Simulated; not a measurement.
# In2Sb4S8Br2, a composed functional: a self-consistent calculation at fixed positions

Program: an electronic-structure code (development build), plane waves with its own PAW datasets. The cell is a known structure type with other elements put in, at an estimated volume, with no exact symmetry. It was generated, and needn't be a real material.

## Input

Lengths are in Å, energies in eV and positions fractional. Keys for the starting density, mixing and convergence are left out.

```yaml
crystal:
  lattice:
    - [0.02060729, 3.82855654, 0.02935473]
    - [9.97480169, -1.86051639, -0.06107167]
    - [-4.31013491, 1.8134476, -10.10552708]
  atoms:
    - { symbol: In, position: [0.340967, 0.102209, 0.433429] }
    - { symbol: In, position: [0.674988, 0.898061, 0.566727] }
    - { symbol: Sb, position: [0.038694, 0.310481, 0.213687] }
    - { symbol: Sb, position: [0.977907, 0.698669, 0.7835] }
    - { symbol: Sb, position: [0.700138, 0.324775, 0.907166] }
    - { symbol: Sb, position: [0.28587, 0.683016, 0.088956] }
    - { symbol: S, position: [0.207739, 0.08371, 0.653801] }
    - { symbol: S, position: [0.784359, 0.921819, 0.344003] }
    - { symbol: S, position: [0.299086, 0.503884, 0.874975] }
    - { symbol: S, position: [0.679051, 0.486034, 0.127321] }
    - { symbol: S, position: [0.104896, 0.173475, 0.975292] }
    - { symbol: S, position: [0.912807, 0.820766, 0.019072] }
    - { symbol: S, position: [0.456259, 0.132382, 0.210793] }
    - { symbol: S, position: [0.528587, 0.862532, 0.781426] }
    - { symbol: Br, position: [0.909567, 0.330195, 0.526592] }
    - { symbol: Br, position: [0.114403, 0.669294, 0.466551] }
kpoints:
  mp_grid: { grid: [5, 2, 2], shift: [0.5, 0.0, 0.5] }
magnetization:
  spin_polarized: false
scf:
  occupations: { method: fermi_dirac }
  lower_state_search: "off"
hamiltonian:
  pseudopotentials: { kind: paw }
  xc: { exchange: b88, correlation: pbe }
basis:
  ecutwfc: 420
```

## Result

- Free energy: -50094.6015 eV per cell, -3130.9126 eV per atom (its zero depends on the PAW datasets)
- Energy extrapolated to zero smearing: -50094.6014 eV per cell
- Valence electrons: 148
- k-points at the start of the run: 10
- Spin: not polarised

Electrons near each atom are the smooth valence density's integral over a sphere (radii in Å: In 1.40, Sb 1.40, S 1.32, Br 1.40). The spheres may overlap, only waves up to 11 Å⁻¹ are summed, and the values aren't ionic charges.

| Atom | Electrons |
|---|---|
| In 1 | 11.47 |
| In 2 | 11.45 |
| Sb 3 | 12.97 |
| Sb 4 | 13.05 |
| Sb 5 | 13.05 |
| Sb 6 | 13.03 |
| S 7 | 5.34 |
| S 8 | 5.35 |
| S 9 | 5.42 |
| S 10 | 5.40 |
| S 11 | 5.30 |
| S 12 | 5.36 |
| S 13 | 5.28 |
| S 14 | 5.36 |
| Br 15 | 6.08 |
| Br 16 | 6.07 |

Long-wave Fourier components of the smooth valence density, as its integral over the cell times exp(-iG·r), in electrons:

| h k l | d, Å | Re | Im |
|---|---|---|---|
| 0 0 1 | 10.139 | 9.80 | 0.20 |
| 0 1 0 | 9.201 | 2.44 | 0.17 |
| 0 1 -1 | 8.699 | -11.9 | -0.22 |
| 0 1 1 | 5.787 | -43.8 | 0.38 |
| 0 1 -2 | 5.418 | -5.37 | 0.46 |
| 0 0 2 | 5.070 | 8.88 | 0.13 |
| 0 2 -1 | 4.980 | -13.2 | 1.94 |
| 0 2 0 | 4.601 | -24.5 | 1.78 |
| 0 2 -2 | 4.349 | 3.57 | -1.47 |
| 0 1 2 | 3.853 | 15.2 | -0.44 |
| 1 0 0 | 3.752 | 10.3 | -2.11 |
| 1 -1 1 | 3.725 | 8.02 | -1.38 |
| 0 2 1 | 3.686 | -20.3 | -0.03 |
| 0 1 -3 | 3.667 | -18.5 | 2.10 |

This state isn't known to be the ground state.
